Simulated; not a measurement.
# Ni2VSn, r2SCAN with spin-orbit coupling: a self-consistent calculation at fixed positions

Program: an electronic-structure code (development build), plane waves with its own PAW datasets. The cell is a known structure type with other elements put in, at an estimated volume. It was generated, and needn't be a real material.

## Input

Lengths are in Å, energies in eV and positions fractional. Keys for the starting density, mixing and convergence are left out.

```yaml
crystal:
  lattice:
    - [0.0, 2.997483, 2.997483]
    - [2.997483, 0.0, 2.997483]
    - [2.997483, 2.997483, 0.0]
  atoms:
    - { symbol: Ni, position: [0.25, 0.25, 0.25] }
    - { symbol: Ni, position: [0.75, 0.75, 0.75] }
    - { symbol: V, position: [0.0, 0.0, 0.0] }
    - { symbol: Sn, position: [0.5, 0.5, 0.5] }
kpoints:
  mp_grid: { grid: [5, 5, 5], shift: [0.0, 0.0, 0.0] }
magnetization:
  noncollinear: true
  spin_orbit: true
scf:
  occupations: { method: fermi_dirac, width: 0.0189 }
hamiltonian:
  pseudopotentials: { kind: paw_fr }
  xc: r2scan
basis:
  ecutwfc: 500
```

## Result

- Free energy: -20632.5075 eV per cell, -5158.1269 eV per atom (its zero depends on the PAW datasets)
- Energy extrapolated to zero smearing: -20632.5038 eV per cell
- Valence electrons: 63
- k-points at the start of the run: 10
- Spin: spinor wavefunctions, with every site's spin moment under 0.01 μB

Electrons near each atom are the smooth valence density's integral over a sphere (radii in Å: Ni 1.38, V 1.40, Sn 1.40). The spheres may overlap, only waves up to 11 Å⁻¹ are summed, and the values aren't ionic charges.

| Atom | Electrons |
|---|---|
| Ni 1 | 17.98 |
| Ni 2 | 17.98 |
| V 3 | 12.26 |
| Sn 4 | 12.68 |

Long-wave Fourier components of the smooth valence density, as its integral over the cell times exp(-iG·r), in electrons:

| h k l | d, Å | Re | Im |
|---|---|---|---|
| 0 1 1 | 2.998 | -10.9 | 0.00 |
| 1 0 1 | 2.998 | -10.9 | 0.00 |
| 1 1 0 | 2.998 | -10.9 | 0.00 |
| 0 1 -1 | 2.119 | 33.6 | 0.00 |
| 1 0 -1 | 2.119 | 33.6 | 0.00 |
| 1 1 2 | 2.119 | 33.6 | 0.00 |
| 1 2 1 | 2.119 | 33.6 | 0.00 |
| 1 -1 0 | 2.119 | 33.6 | 0.00 |
| 2 1 1 | 2.119 | 33.6 | 0.00 |
| 0 1 2 | 1.808 | 0.46 | 0.00 |
| 0 2 1 | 1.808 | 0.46 | 0.00 |
| 1 0 2 | 1.808 | 0.46 | 0.00 |
| 1 1 -1 | 1.808 | 0.46 | 0.00 |
| 1 2 0 | 1.808 | 0.46 | 0.00 |

A later search on this cell and these settings reached a lower state, so the state above isn't the ground state.
